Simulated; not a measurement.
# CrSiTe3, RPBE: a self-consistent calculation at fixed positions

Program: an electronic-structure code (development build), plane waves with its own PAW datasets. The cell is a known structure type with other elements put in, then strained and with its atoms displaced. It was generated, and needn't be a real material.

## Input

Lengths are in Å, energies in eV and positions fractional. Keys for the starting density, mixing and convergence are left out.

```yaml
crystal:
  lattice:
    - [3.436485, 5.952563, 0.00085]
    - [-3.435602, 5.952053, 0.000423]
    - [0.00043, 0.000741, 6.931398]
  atoms:
    - { symbol: Cr, position: [0.32995, 0.33654, 0.497764] }
    - { symbol: Si, position: [0.010258, 0.992003, 0.342192] }
    - { symbol: Te, position: [0.01147, 0.659175, 0.230547] }
    - { symbol: Te, position: [0.341588, 0.999901, 0.231297] }
    - { symbol: Te, position: [0.651801, 0.342666, 0.238474] }
kpoints:
  mp_grid: { grid: [3, 3, 3], shift: [0.0, 0.0, 0.0] }
magnetization:
  spin_polarized: false
scf:
  occupations: { method: fermi_dirac }
  lower_state_search: "off"
hamiltonian:
  pseudopotentials: { kind: paw }
  xc: rpbe
basis:
  ecutwfc: 420
```

## Result

- Free energy: -24983.0163 eV per cell, -4996.6033 eV per atom (its zero depends on the PAW datasets)
- Energy extrapolated to zero smearing: -24982.8081 eV per cell
- Valence electrons: 66
- k-points at the start of the run: 14
- Spin: not polarised

Electrons near each atom are the smooth valence density's integral over a sphere (radii in Å: Cr 1.40, Si 1.40, Te 1.40). The spheres may overlap, only waves up to 11 Å⁻¹ are summed, and the values aren't ionic charges.

| Atom | Electrons |
|---|---|
| Cr 1 | 12.74 |
| Si 2 | 3.37 |
| Te 3 | 14.11 |
| Te 4 | 14.09 |
| Te 5 | 14.05 |

Long-wave Fourier components of the smooth valence density, as its integral over the cell times exp(-iG·r), in electrons:

| h k l | d, Å | Re | Im |
|---|---|---|---|
| 0 0 1 | 6.931 | -9.98 | -45.5 |
| 1 1 0 | 5.952 | -3.60 | 11.5 |
| 1 0 0 | 5.952 | -4.80 | -12.2 |
| 0 1 0 | 5.951 | -4.74 | -10.2 |
| 1 1 1 | 4.516 | 5.09 | -11.1 |
| 1 0 1 | 4.516 | 2.94 | 9.30 |
| 0 1 -1 | 4.515 | 5.04 | 10.7 |
| 0 1 1 | 4.515 | 4.67 | 9.61 |
| 1 1 -1 | 4.515 | 2.71 | -8.22 |
| 1 0 -1 | 4.515 | 6.08 | 9.50 |
| 0 0 2 | 3.466 | -21.1 | -4.38 |
| 2 1 0 | 3.437 | -3.37 | 27.6 |
| 1 2 0 | 3.436 | -4.56 | -27.1 |
| 1 -1 0 | 3.436 | -4.19 | -26.7 |

This state isn't known to be the ground state.
